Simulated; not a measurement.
# Au2Sm2, RPBE: a self-consistent calculation at fixed positions

Program: an electronic-structure code (development build), plane waves with its own PAW datasets. The cell is strained, with displaced atoms. It was generated, and needn't be a real material.

## Input

Lengths are in Å, energies in eV and positions fractional. Keys for the starting density, mixing and convergence are left out.

```yaml
crystal:
  lattice:
    - [7.170477, -0.101622, -0.135532]
    - [-0.050811, 3.580446, -0.038169]
    - [-0.067766, -0.038169, 3.680522]
  atoms:
    - { symbol: Au, position: [0.013281, 0.997459, 0.996824] }
    - { symbol: Au, position: [0.501357, 0.010312, 0.990088] }
    - { symbol: Sm, position: [0.260497, 0.521465, 0.489874], spin: 5, spin_axis: [-0.01841, -0.01037, 0.99978] }
    - { symbol: Sm, position: [0.744656, 0.50623, 0.509594], spin: -5, spin_axis: [-0.01841, -0.01037, 0.99978] }
kpoints:
  mp_grid: { grid: [3, 5, 5], shift: [0.0, 0.0, 0.5] }
magnetization:
  noncollinear: true
  spin_orbit: false
scf:
  occupations: { method: fermi_dirac }
hamiltonian:
  pseudopotentials: { kind: paw }
  xc: rpbe
basis:
  ecutwfc: 420
```

## Result

- Free energy: -42840.1749 eV per cell, -10710.0437 eV per atom (its zero depends on the PAW datasets)
- Energy extrapolated to zero smearing: -42839.9423 eV per cell
- Valence electrons: 70
- k-points at the start of the run: 38
- Spin: spinor wavefunctions
- Total spin moment of the cell: about (0.2, 0.1, -12.2) μB

Electrons near each atom are the smooth valence density's integral over a sphere (radii in Å: Au 1.40, Sm 1.40). The spheres may overlap, only waves up to 11 Å⁻¹ are summed, and the values aren't ionic charges. The spin moments are the program's own, under a smooth weight round each atom that overlaps its neighbours', so an atom can show some of a neighbour's spin and they needn't add up to the total.

| Atom | Electrons | Spin moment (x, y, z), μB |
|---|---|---|
| Au 1 | 17.89 | 0.00, 0.00, -0.05 |
| Au 2 | 17.94 | 0.00, 0.00, -0.05 |
| Sm 3 | 13.84 | 0.10, 0.06, -5.36 |
| Sm 4 | 13.81 | 0.10, 0.06, -5.38 |

Long-wave Fourier components of the smooth valence density, as its integral over the cell times exp(-iG·r), in electrons:

| h k l | d, Å | Re | Im |
|---|---|---|---|
| 1 0 0 | 7.165 | -1.46 | -1.28 |
| 0 0 1 | 3.678 | 6.67 | 1.10 |
| 2 0 0 | 3.582 | 6.52 | -1.82 |
| 0 1 0 | 3.579 | 6.65 | 1.12 |
| 1 0 -1 | 3.323 | 2.11 | -0.44 |
| 1 -1 0 | 3.239 | 0.01 | -1.94 |
| 1 0 1 | 3.223 | -0.22 | -1.46 |
| 1 1 0 | 3.165 | 1.80 | -0.10 |
| 2 0 -1 | 2.616 | 35.2 | -3.22 |
| 0 1 -1 | 2.593 | 35.0 | -2.64 |
| 2 -1 0 | 2.569 | 34.6 | -0.54 |
| 0 1 1 | 2.537 | 34.3 | -0.91 |
| 2 0 1 | 2.519 | 33.9 | -1.43 |
| 2 1 0 | 2.496 | 33.3 | -3.93 |

This state isn't known to be the ground state. An open f shell has many self-consistent states, and a run often ends in a higher one.
